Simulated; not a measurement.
# PbCu6O8, PBE +U: a self-consistent calculation at fixed positions

Program: an electronic-structure code (development build), plane waves with its own PAW datasets. The cell matches entry 9007697 of the Crystallography Open Database, at 1.050 times its volume per atom.

## Input

Lengths are in Å, energies in eV and positions fractional. Keys for the starting density, mixing and convergence are left out.

```yaml
crystal:
  lattice:
    - [0.0, 4.73293025, 4.73293025]
    - [4.73293025, 0.0, 4.73293025]
    - [4.73293025, 4.73293025, 0.0]
  atoms:
    - { symbol: Pb, position: [0.0, 0.0, 0.0], spin: 0.0 }
    - { symbol: Cu, position: [0.0, 0.0, 0.5], spin: 1.0 }
    - { symbol: Cu, position: [0.5, 0.5, 0.0], spin: 1.0 }
    - { symbol: Cu, position: [0.5, 0.0, 0.0], spin: 1.0 }
    - { symbol: Cu, position: [0.0, 0.5, 0.5], spin: 1.0 }
    - { symbol: Cu, position: [0.5, 0.0, 0.5], spin: 1.0 }
    - { symbol: Cu, position: [0.0, 0.5, 0.0], spin: 1.0 }
    - { symbol: O, position: [0.145, 0.145, 0.145], spin: 0.0 }
    - { symbol: O, position: [0.435, 0.855, 0.855], spin: 0.0 }
    - { symbol: O, position: [0.145, 0.145, 0.565], spin: 0.0 }
    - { symbol: O, position: [0.855, 0.435, 0.855], spin: 0.0 }
    - { symbol: O, position: [0.565, 0.145, 0.145], spin: 0.0 }
    - { symbol: O, position: [0.855, 0.855, 0.855], spin: 0.0 }
    - { symbol: O, position: [0.145, 0.565, 0.145], spin: 0.0 }
    - { symbol: O, position: [0.855, 0.855, 0.435], spin: 0.0 }
kpoints:
  mp_grid: { grid: [4, 4, 4], shift: [0.0, 0.0, 0.0] }
magnetization:
  spin_polarized: true
scf:
  occupations: { method: fermi_dirac }
  lower_state_search: full
hamiltonian:
  pseudopotentials: { kind: paw }
  xc: pbe
  hubbard:
    projectors: all-electron-ortho-atomic
    sites: [{ species: Cu, l: d, u_eff: 3.97 }]
basis:
  ecutwfc: 420
```

## Result

- Free energy: -56181.7512 eV per cell, -3745.4501 eV per atom (its zero depends on the PAW datasets)
- Energy extrapolated to zero smearing: -56181.7354 eV per cell
- Valence electrons: 176
- k-points at the start of the run: 36 (the crystal's symmetry wasn't imposed)
- Spin: collinear
- Total spin moment of the cell: about 0.0 μB

Electrons near each atom are the smooth valence density's integral over a sphere (radii in Å: Pb 1.40, Cu 1.40, O 0.95). The spheres may overlap, only waves up to 11 Å⁻¹ are summed, and the values aren't ionic charges. The spin moments are the program's own, from other spheres that don't overlap.

| Atom | Electrons | Spin moment, μB |
|---|---|---|
| Pb 1 | 11.94 | 0.00 |
| Cu 2 | 18.94 | -0.51 |
| Cu 3 | 18.94 | -0.51 |
| Cu 4 | 18.94 | 0.51 |
| Cu 5 | 18.94 | 0.51 |
| Cu 6 | 18.94 | -0.51 |
| Cu 7 | 18.94 | 0.51 |
| O 8 | 5.62 | 0.07 |
| O 9 | 5.62 | -0.07 |
| O 10 | 5.62 | -0.07 |
| O 11 | 5.62 | 0.07 |
| O 12 | 5.62 | -0.07 |
| O 13 | 5.62 | 0.07 |
| O 14 | 5.62 | 0.07 |
| O 15 | 5.62 | -0.07 |

Long-wave Fourier components of the smooth valence density, as its integral over the cell times exp(-iG·r), in electrons:

| h k l | d, Å | Re | Im |
|---|---|---|---|
| 0 0 1 | 5.465 | 21.5 | 0.00 |
| 0 1 0 | 5.465 | 21.5 | 0.00 |
| 1 0 0 | 5.465 | 21.5 | 0.00 |
| 1 1 1 | 5.465 | 21.5 | 0.00 |
| 0 1 1 | 4.733 | -33.9 | 0.00 |
| 1 0 1 | 4.733 | -33.9 | 0.00 |
| 1 1 0 | 4.733 | -33.9 | 0.00 |
| 0 1 -1 | 3.347 | -19.6 | 0.00 |
| 1 0 -1 | 3.347 | -19.6 | 0.00 |
| 1 1 2 | 3.347 | -19.6 | 0.00 |
| 1 2 1 | 3.347 | -19.6 | 0.00 |
| 1 -1 0 | 3.347 | -19.6 | 0.00 |
| 2 1 1 | 3.347 | -19.6 | 0.00 |
| 0 1 2 | 2.854 | -4.83 | 0.00 |

This state isn't known to be the ground state.
